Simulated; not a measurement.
# Rb4I3Cl, Hartree-Fock: a self-consistent calculation at fixed positions

Program: an electronic-structure code (development build), plane waves with its own PAW datasets. The cell is a known structure type with other elements put in, at an estimated volume. It was generated, and needn't be a real material.

## Input

Lengths are in Å, energies in eV and positions fractional. Keys for the starting density, mixing and convergence are left out.

```yaml
crystal:
  lattice:
    - [7.176778, 0.0, 0.0]
    - [0.0, 7.176778, 0.0]
    - [0.0, 0.0, 7.176778]
  atoms:
    - { symbol: Rb, position: [0.0, 0.0, 0.0] }
    - { symbol: Rb, position: [0.5, 0.5, 0.0] }
    - { symbol: Rb, position: [0.5, 0.0, 0.5] }
    - { symbol: Rb, position: [0.0, 0.5, 0.5] }
    - { symbol: I, position: [0.0, 0.5, 0.0] }
    - { symbol: I, position: [0.0, 0.0, 0.5] }
    - { symbol: I, position: [0.5, 0.0, 0.0] }
    - { symbol: Cl, position: [0.5, 0.5, 0.5] }
kpoints:
  mp_grid: { grid: [2, 2, 2], shift: [0, 0, 0] }
magnetization:
  spin_polarized: false
scf:
  occupations: { method: methfessel_paxton, width: 0.034 }
hamiltonian:
  pseudopotentials: { kind: paw }
  xc: hf
basis:
  ecutwfc: 420
```

## Result

The hybrid ran on the mesh above. Its free energy and density were then corrected to a 3×3×3 mesh, by adding the change that a PBE run showed between the two meshes.

- Free energy: -36340.4700 eV per cell, -4542.5587 eV per atom (its zero depends on the PAW datasets)
- Valence electrons: 94
- k-points at the start of the run: 4
- Spin: not polarised

Electrons near each atom are the smooth valence density's integral over a sphere (radii in Å: Rb 1.40, I 1.40, Cl 1.28). The spheres may overlap, only waves up to 11 Å⁻¹ are summed, and the values aren't ionic charges.

| Atom | Electrons |
|---|---|
| Rb 1 | 7.46 |
| Rb 2 | 7.45 |
| Rb 3 | 7.45 |
| Rb 4 | 7.45 |
| I 5 | 15.16 |
| I 6 | 15.16 |
| I 7 | 15.16 |
| Cl 8 | 6.22 |

Long-wave Fourier components of the smooth valence density, as its integral over the cell times exp(-iG·r), in electrons:

| h k l | d, Å | Re | Im |
|---|---|---|---|
| 0 0 1 | 7.177 | 9.03 | 0.00 |
| 0 1 0 | 7.177 | 9.03 | 0.00 |
| 1 0 0 | 7.177 | 9.03 | 0.00 |
| 0 1 1 | 5.075 | -8.27 | 0.00 |
| 0 1 -1 | 5.075 | -8.27 | 0.00 |
| 1 0 1 | 5.075 | -8.27 | 0.00 |
| 1 0 -1 | 5.075 | -8.27 | 0.00 |
| 1 1 0 | 5.075 | -8.27 | 0.00 |
| 1 -1 0 | 5.075 | -8.27 | 0.00 |
| 1 1 1 | 4.144 | -20.6 | 0.00 |
| 1 1 -1 | 4.144 | -20.6 | 0.00 |
| 1 -1 1 | 4.144 | -20.6 | 0.00 |
| 1 -1 -1 | 4.144 | -20.6 | 0.00 |
| 0 0 2 | 3.588 | 59.8 | 0.00 |

This state isn't known to be the ground state.
